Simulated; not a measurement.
# SrVSi3, PBE: a self-consistent calculation at fixed positions

Program: an electronic-structure code (development build), plane waves with its own PAW datasets. The cell is a known structure type with other elements put in, then strained and with its atoms displaced. It was generated, and needn't be a real material.

## Input

Lengths are in Å, energies in eV and positions fractional. Keys for the starting density, mixing and convergence are left out.

```yaml
crystal:
  lattice:
    - [4.270987, -0.023602, 0.012113]
    - [-0.023602, 4.292926, 0.027414]
    - [0.012113, 0.027414, 4.312065]
  atoms:
    - { symbol: Sr, position: [0.490979, 0.51496, 0.516226] }
    - { symbol: V, position: [0.000777, 0.004839, 0.972304] }
    - { symbol: Si, position: [0.476408, 0.984125, 0.982421] }
    - { symbol: Si, position: [0.993192, 0.489897, 0.044377] }
    - { symbol: Si, position: [0.993479, 0.027139, 0.47925] }
kpoints:
  mp_grid: { grid: [4, 4, 4], shift: [0.5, 0.0, 0.0] }
magnetization:
  spin_polarized: false
scf:
  occupations: { method: gaussian, width: 0.0924 }
  lower_state_search: "off"
hamiltonian:
  pseudopotentials: { kind: paw }
  xc: pbe
basis:
  ecutwfc: 420
```

## Result

- Free energy: -8362.7850 eV per cell, -1672.5570 eV per atom (its zero depends on the PAW datasets)
- Energy extrapolated to zero smearing: -8362.7831 eV per cell
- Valence electrons: 35
- k-points at the start of the run: 32
- Spin: not polarised

Electrons near each atom are the smooth valence density's integral over a sphere (radii in Å: Sr 1.40, V 1.40, Si 1.40). The spheres may overlap, only waves up to 11 Å⁻¹ are summed, and the values aren't ionic charges.

| Atom | Electrons |
|---|---|
| Sr 1 | 8.30 |
| V 2 | 13.82 |
| Si 3 | 3.87 |
| Si 4 | 3.77 |
| Si 5 | 3.79 |

Long-wave Fourier components of the smooth valence density, as its integral over the cell times exp(-iG·r), in electrons:

| h k l | d, Å | Re | Im |
|---|---|---|---|
| 0 0 1 | 4.312 | 5.90 | 1.93 |
| 0 1 0 | 4.293 | 6.08 | 0.01 |
| 1 0 0 | 4.271 | 6.12 | -0.57 |
| 0 1 1 | 3.062 | 12.1 | 0.80 |
| 1 -1 0 | 3.044 | 12.2 | 1.12 |
| 1 0 1 | 3.043 | 12.1 | 0.49 |
| 1 0 -1 | 3.026 | 11.9 | -0.42 |
| 0 1 -1 | 3.023 | 12.1 | -1.77 |
| 1 1 0 | 3.011 | 12.1 | -1.03 |
| 1 -1 -1 | 2.493 | 2.17 | -2.10 |
| 1 1 1 | 2.484 | 2.16 | 1.33 |
| 1 -1 1 | 2.481 | 2.07 | 1.13 |
| 1 1 -1 | 2.454 | 2.12 | -1.86 |
| 0 0 2 | 2.156 | 8.88 | 1.44 |

This state isn't known to be the ground state.
